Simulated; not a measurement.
# B2Ru3Gd, r2SCAN: a self-consistent calculation at fixed positions

Program: an electronic-structure code (development build), plane waves with its own PAW datasets. The cell is a known structure type with other elements put in, at an estimated volume. It was generated, and needn't be a real material.

## Input

Lengths are in Å, energies in eV and positions fractional. Keys for the starting density, mixing and convergence are left out.

```yaml
crystal:
  lattice:
    - [5.47281362, 0.0, 0.0]
    - [-2.73640731, 4.73959919, 0.0]
    - [0.0, 0.0, 2.96279352]
  atoms:
    - { symbol: B, position: [0.3333, 0.6667, 0.0] }
    - { symbol: B, position: [0.6666, 0.3333, 0.0] }
    - { symbol: Ru, position: [0.5, 0.0, 0.5] }
    - { symbol: Ru, position: [0.5, 0.5, 0.5] }
    - { symbol: Ru, position: [0.0, 0.5, 0.5] }
    - { symbol: Gd, position: [0.0, 0.0, 0.0] }
kpoints:
  mp_grid: { grid: [4, 4, 6], shift: [0.0, 0.0, 0.0] }
magnetization:
  spin_polarized: false
scf:
  occupations: { method: methfessel_paxton, width: 0.2884 }
hamiltonian:
  pseudopotentials: { kind: paw }
  xc: r2scan
basis:
  ecutwfc: 500
```

## Result

- Free energy: -27326.1107 eV per cell, -4554.3518 eV per atom (its zero depends on the PAW datasets)
- Energy extrapolated to zero smearing: -27326.1151 eV per cell
- Valence electrons: 72
- k-points at the start of the run: 52 (the crystal's symmetry wasn't imposed)
- Spin: not polarised

Electrons near each atom are the smooth valence density's integral over a sphere (radii in Å: B 1.15, Ru 1.40, Gd 1.40). The spheres may overlap, only waves up to 11 Å⁻¹ are summed, and the values aren't ionic charges.

| Atom | Electrons |
|---|---|
| B 1 | 3.26 |
| B 2 | 3.26 |
| Ru 3 | 15.61 |
| Ru 4 | 15.61 |
| Ru 5 | 15.61 |
| Gd 6 | 15.99 |

Long-wave Fourier components of the smooth valence density, as its integral over the cell times exp(-iG·r), in electrons:

| h k l | d, Å | Re | Im |
|---|---|---|---|
| 0 1 0 | 4.740 | -1.04 | 0.00 |
| 1 -1 0 | 4.740 | -1.04 | 0.00 |
| 1 0 0 | 4.740 | -1.04 | 0.00 |
| 0 0 1 | 2.963 | -15.5 | 0.00 |
| 1 -2 0 | 2.736 | 3.01 | 0.00 |
| 1 1 0 | 2.736 | 3.01 | 0.00 |
| 2 -1 0 | 2.736 | 3.01 | 0.00 |
| 0 1 1 | 2.512 | 15.9 | 0.00 |
| 0 1 -1 | 2.512 | 15.9 | 0.00 |
| 1 -1 1 | 2.512 | 15.9 | 0.00 |
| 1 -1 -1 | 2.512 | 15.9 | 0.00 |
| 1 0 1 | 2.512 | 15.9 | 0.00 |
| 1 0 -1 | 2.512 | 15.9 | 0.00 |
| 0 2 0 | 2.370 | 29.6 | 0.00 |

This state isn't known to be the ground state.
